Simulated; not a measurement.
# Br2Ba2H2, r2SCAN with spin-orbit coupling: a self-consistent calculation at fixed positions

Program: an electronic-structure code (development build), plane waves with its own PAW datasets. The cell is a crystal's, with a point defect. It was generated, and needn't be a real material. It carries a charge of +1 e.

## Input

Lengths are in Å, energies in eV and positions fractional. Keys for the starting density, mixing and convergence are left out.

```yaml
crystal:
  lattice:
    - [4.50252, -0.012309, -0.032487]
    - [-0.012309, 4.526005, -0.001347]
    - [-0.052975, -0.002197, 7.462499]
  atoms:
    - { symbol: Br, position: [0.254361, 0.232272, 0.660567] }
    - { symbol: Ba, position: [0.744404, 0.748215, 0.349532] }
    - { symbol: Br, position: [0.261928, 0.241695, 0.202835] }
    - { symbol: Ba, position: [0.752407, 0.744333, 0.807222] }
    - { symbol: H, position: [0.752285, 0.251679, 0.010178] }
    - { symbol: H, position: [0.260216, 0.737177, 0.987084] }
kpoints:
  mp_grid: { grid: [4, 4, 3], shift: [0.0, 0.0, 0.0] }
magnetization:
  noncollinear: true
  spin_orbit: true
scf:
  occupations: { method: fermi_dirac, width: 0.0224 }
hamiltonian:
  pseudopotentials: { kind: paw_fr }
  xc: r2scan
total_charge: 1
basis:
  ecutwfc: 500
```

## Result

- Free energy: -17524.8101 eV per cell, -2920.8017 eV per atom (its zero depends on the PAW datasets)
- Energy extrapolated to zero smearing: -17524.8049 eV per cell
- Valence electrons: 35
- k-points at the start of the run: 26
- Spin: spinor wavefunctions, with every site's spin moment under 0.01 μB

Electrons near each atom are the smooth valence density's integral over a sphere (radii in Å: Br 1.40, Ba 1.40, H 0.66). The spheres may overlap, only waves up to 11 Å⁻¹ are summed, and the values aren't ionic charges.

| Atom | Electrons |
|---|---|
| Br 1 | 6.05 |
| Ba 2 | 7.24 |
| Br 3 | 5.99 |
| Ba 4 | 7.30 |
| H 5 | 0.55 |
| H 6 | 0.57 |

Long-wave Fourier components of the smooth valence density, as the integral over the cell of the density times exp(-iG·r), in electrons:

| h k l | d, Å | Re | Im |
|---|---|---|---|
| 0 0 1 | 7.462 | -1.20 | 0.43 |
| 0 1 0 | 4.526 | 0.45 | 1.90 |
| 1 0 0 | 4.502 | -0.67 | 1.79 |
| 1 0 -1 | 3.880 | 1.06 | -0.55 |
| 0 1 -1 | 3.871 | 1.00 | -0.15 |
| 0 1 1 | 3.869 | -1.61 | -0.03 |
| 1 0 1 | 3.831 | -0.94 | 0.28 |
| 0 0 2 | 3.731 | -8.46 | 1.96 |
| 1 -1 0 | 3.201 | 12.4 | -0.85 |
| 1 1 0 | 3.183 | -12.3 | -0.46 |
| 1 -1 -1 | 2.952 | -3.22 | 0.00 |
| 1 1 -1 | 2.939 | 2.81 | 0.30 |
| 1 -1 1 | 2.931 | -2.80 | 0.23 |
| 1 1 1 | 2.917 | 3.17 | 0.07 |

A later search on this cell and these settings reached a state 36 meV per atom lower, so the state above isn't the ground state.
